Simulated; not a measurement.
# C2Se6F6B2, r2SCAN: a self-consistent calculation at fixed positions

Program: an electronic-structure code (development build), plane waves with its own PAW datasets. The cell is a known structure type with other elements put in, at an estimated volume. It was generated, and needn't be a real material.

## Input

Lengths are in Å, energies in eV and positions fractional. Keys for the starting density, mixing and convergence are left out.

```yaml
crystal:
  lattice:
    - [5.732125, 4.619076, 0.0]
    - [5.732125, -4.619076, 0.0]
    - [0.290938, 0.0, -6.123961]
  atoms:
    - { symbol: C, position: [0.3542, 0.3542, 0.2408] }
    - { symbol: C, position: [0.6458, 0.6458, 0.7592] }
    - { symbol: Se, position: [0.3005, 0.9488, 0.19383] }
    - { symbol: Se, position: [0.0512, 0.6995, 0.80617] }
    - { symbol: Se, position: [0.6995, 0.0512, 0.80617] }
    - { symbol: Se, position: [0.9488, 0.3005, 0.19383] }
    - { symbol: F, position: [0.37036, 0.37036, 0.0265] }
    - { symbol: F, position: [0.62964, 0.62964, 0.9735] }
    - { symbol: Se, position: [0.17275, 0.17275, 0.6389] }
    - { symbol: Se, position: [0.82725, 0.82725, 0.3611] }
    - { symbol: B, position: [0.19175, 0.19175, 0.31805] }
    - { symbol: B, position: [0.80825, 0.80825, 0.68195] }
    - { symbol: F, position: [0.52016, 0.29056, 0.3157] }
    - { symbol: F, position: [0.70944, 0.47984, 0.6843] }
    - { symbol: F, position: [0.47984, 0.70944, 0.6843] }
    - { symbol: F, position: [0.29056, 0.52016, 0.3157] }
kpoints:
  mp_grid: { grid: [3, 3, 3], shift: [0.5, 0.5, 0.5] }
magnetization:
  spin_polarized: false
scf:
  occupations: { method: fermi_dirac }
  lower_state_search: "off"
hamiltonian:
  pseudopotentials: { kind: paw }
  xc: r2scan
basis:
  ecutwfc: 500
```

## Result

- Free energy: -38533.8170 eV per cell, -2408.3636 eV per atom (its zero depends on the PAW datasets)
- Energy extrapolated to zero smearing: -38533.6192 eV per cell
- Valence electrons: 152
- k-points at the start of the run: 10
- Spin: not polarised

Electrons near each atom are the smooth valence density's integral over a sphere (radii in Å: C 1.06, Se 1.40, F 0.96, B 1.15). The spheres may overlap, only waves up to 11 Å⁻¹ are summed, and the values aren't ionic charges.

| Atom | Electrons |
|---|---|
| C 1 | 5.87 |
| C 2 | 5.87 |
| Se 3 | 14.83 |
| Se 4 | 14.83 |
| Se 5 | 14.83 |
| Se 6 | 14.83 |
| F 7 | 6.92 |
| F 8 | 6.92 |
| Se 9 | 14.83 |
| Se 10 | 14.83 |
| B 11 | 3.20 |
| B 12 | 3.20 |
| F 13 | 6.92 |
| F 14 | 6.92 |
| F 15 | 6.92 |
| F 16 | 6.92 |

Long-wave Fourier components of the smooth valence density, as its integral over the cell times exp(-iG·r), in electrons:

| h k l | d, Å | Re | Im |
|---|---|---|---|
| 0 1 0 | 7.190 | 4.36 | 0.00 |
| 1 0 0 | 7.190 | 4.36 | 0.00 |
| 0 0 1 | 6.124 | 2.12 | 0.00 |
| 1 1 0 | 5.726 | -11.9 | 0.00 |
| 0 1 1 | 4.732 | -22.4 | 0.00 |
| 1 0 1 | 4.732 | -22.4 | 0.00 |
| 1 -1 0 | 4.619 | 20.5 | 0.00 |
| 0 1 -1 | 4.595 | 12.0 | 0.00 |
| 1 0 -1 | 4.595 | 12.0 | 0.00 |
| 1 1 1 | 4.285 | -0.17 | 0.00 |
| 1 1 -1 | 4.087 | 12.1 | 0.00 |
| 1 -1 1 | 3.688 | -16.3 | 0.00 |
| 1 -1 -1 | 3.688 | -16.3 | 0.00 |
| 0 2 0 | 3.595 | -17.1 | 0.00 |

This state isn't known to be the ground state.
